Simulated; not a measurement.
# Ni2MnSb, a composed functional: a self-consistent calculation at fixed positions

Program: an electronic-structure code (development build), plane waves with its own PAW datasets. The cell matches entry 1538636 of the Crystallography Open Database, at 0.992 times its volume per atom.

## Input

Lengths are in Å, energies in eV and positions fractional. Keys for the starting density, mixing and convergence are left out.

```yaml
crystal:
  lattice:
    - [0.0, 3.00554603, 3.00554603]
    - [3.00554603, 0.0, 3.00554603]
    - [3.00554603, 3.00554603, 0.0]
  atoms:
    - { symbol: Ni, position: [0.25, 0.25, 0.25], spin: 2.0 }
    - { symbol: Ni, position: [0.75, 0.75, 0.75], spin: 2.0 }
    - { symbol: Mn, position: [0.0, 0.0, 0.0], spin: 4.5 }
    - { symbol: Sb, position: [0.5, 0.5, 0.5] }
kpoints:
  mp_grid: { grid: [3, 3, 3], shift: [0, 0, 0] }
magnetization:
  spin_polarized: true
scf:
  occupations: { method: fermi_dirac, width: 0.1076 }
hamiltonian:
  pseudopotentials: { kind: paw }
  xc:
    exchange: pbe
    correlation: pbe
    exx: [{ coeff: 0.172, omega: 0.964 }, { coeff: 0.074 }]
basis:
  ecutwfc: 420
```

## Result

The hybrid ran on the mesh above. Its free energy and density were then corrected to a 5×5×5 mesh, by adding the change that a PBE run showed between the two meshes.

- Free energy: -22063.1917 eV per cell, -5515.7979 eV per atom (its zero depends on the PAW datasets)
- Valence electrons: 66
- k-points at the start of the run: 4
- Spin: collinear
- Total spin moment of the cell: about 4.1 μB

Electrons near each atom are the smooth valence density's integral over a sphere (radii in Å: Ni 1.38, Mn 1.40, Sb 1.40). The spheres may overlap, only waves up to 11 Å⁻¹ are summed, and the values aren't ionic charges. The spin moments are the program's own, from other spheres that don't overlap.

| Atom | Electrons | Spin moment, μB |
|---|---|---|
| Ni 1 | 17.96 | 0.29 |
| Ni 2 | 17.96 | 0.29 |
| Mn 3 | 14.44 | 3.93 |
| Sb 4 | 13.45 | -0.01 |

Long-wave Fourier components of the smooth valence density, as its integral over the cell times exp(-iG·r), in electrons:

| h k l | d, Å | Re | Im |
|---|---|---|---|
| 0 0 1 | 3.470 | 1.35 | 0.00 |
| 0 1 0 | 3.470 | 1.35 | 0.00 |
| 1 0 0 | 3.470 | 1.35 | 0.00 |
| 1 1 1 | 3.470 | 1.35 | 0.00 |
| 0 1 1 | 3.006 | -8.16 | 0.00 |
| 1 0 1 | 3.006 | -8.16 | 0.00 |
| 1 1 0 | 3.006 | -8.16 | 0.00 |
| 0 1 -1 | 2.125 | 36.3 | 0.00 |
| 1 0 -1 | 2.125 | 36.3 | 0.00 |
| 1 1 2 | 2.125 | 36.3 | 0.00 |
| 1 2 1 | 2.125 | 36.3 | 0.00 |
| 1 -1 0 | 2.125 | 36.3 | 0.00 |
| 2 1 1 | 2.125 | 36.3 | 0.00 |
| 0 1 2 | 1.812 | 1.61 | 0.00 |

This state isn't known to be the ground state.
